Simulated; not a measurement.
# Al2LuGe2, r2SCAN: a self-consistent calculation at fixed positions

Program: an electronic-structure code (development build), plane waves with its own PAW datasets. The cell is a known structure type with other elements put in, at an estimated volume, with no exact symmetry. It was generated, and needn't be a real material.

## Input

Lengths are in Å, energies in eV and positions fractional. Keys for the starting density, mixing and convergence are left out.

```yaml
crystal:
  lattice:
    - [4.07967632, 0.00016902, 0.00045138]
    - [-2.03969151, 3.53335575, 0.00017797]
    - [0.00071683, 0.00074069, 6.48774766]
  atoms:
    - { symbol: Al, position: [0.314792, 0.694336, 0.612879] }
    - { symbol: Al, position: [0.684163, 0.318618, 0.362859] }
    - { symbol: Lu, position: [0.956449, 0.982844, 0.005738] }
    - { symbol: Ge, position: [0.288496, 0.672107, 0.237462] }
    - { symbol: Ge, position: [0.679512, 0.32928, 0.748801] }
kpoints:
  mp_grid: { grid: [5, 5, 3], shift: [0.0, 0.0, 0.5] }
magnetization:
  spin_polarized: false
scf:
  occupations: { method: fermi_dirac }
  lower_state_search: "off"
hamiltonian:
  pseudopotentials: { kind: paw }
  xc: r2scan
basis:
  ecutwfc: 500
```

## Result

- Free energy: -24431.6883 eV per cell, -4886.3377 eV per atom (its zero depends on the PAW datasets)
- Energy extrapolated to zero smearing: -24431.6636 eV per cell
- Valence electrons: 59
- k-points at the start of the run: 38
- Spin: not polarised

Electrons near each atom are the smooth valence density's integral over a sphere (radii in Å: Al 1.40, Lu 1.40, Ge 1.40). The spheres may overlap, only waves up to 11 Å⁻¹ are summed, and the values aren't ionic charges.

| Atom | Electrons |
|---|---|
| Al 1 | 2.28 |
| Al 2 | 2.34 |
| Lu 3 | 22.93 |
| Ge 4 | 13.49 |
| Ge 5 | 13.37 |

Long-wave Fourier components of the smooth valence density, as its integral over the cell times exp(-iG·r), in electrons:

| h k l | d, Å | Re | Im |
|---|---|---|---|
| 0 0 1 | 6.488 | 20.5 | -1.01 |
| 0 1 0 | 3.533 | 7.87 | 2.09 |
| 1 0 0 | 3.533 | 10.3 | 4.37 |
| 1 -1 0 | 3.533 | 3.02 | 1.55 |
| 0 0 2 | 3.244 | -2.43 | -3.07 |
| 1 0 1 | 3.103 | -0.75 | 1.49 |
| 0 1 1 | 3.103 | 34.2 | 1.91 |
| 1 -1 1 | 3.103 | 31.5 | 4.37 |
| 0 1 -1 | 3.103 | 0.51 | 3.25 |
| 1 -1 -1 | 3.103 | 3.10 | 2.53 |
| 1 0 -1 | 3.103 | 34.7 | 6.47 |
| 1 0 2 | 2.390 | 18.7 | 3.76 |
| 0 1 2 | 2.390 | 23.7 | 1.25 |
| 1 -1 2 | 2.390 | 26.5 | 3.66 |

This state isn't known to be the ground state.
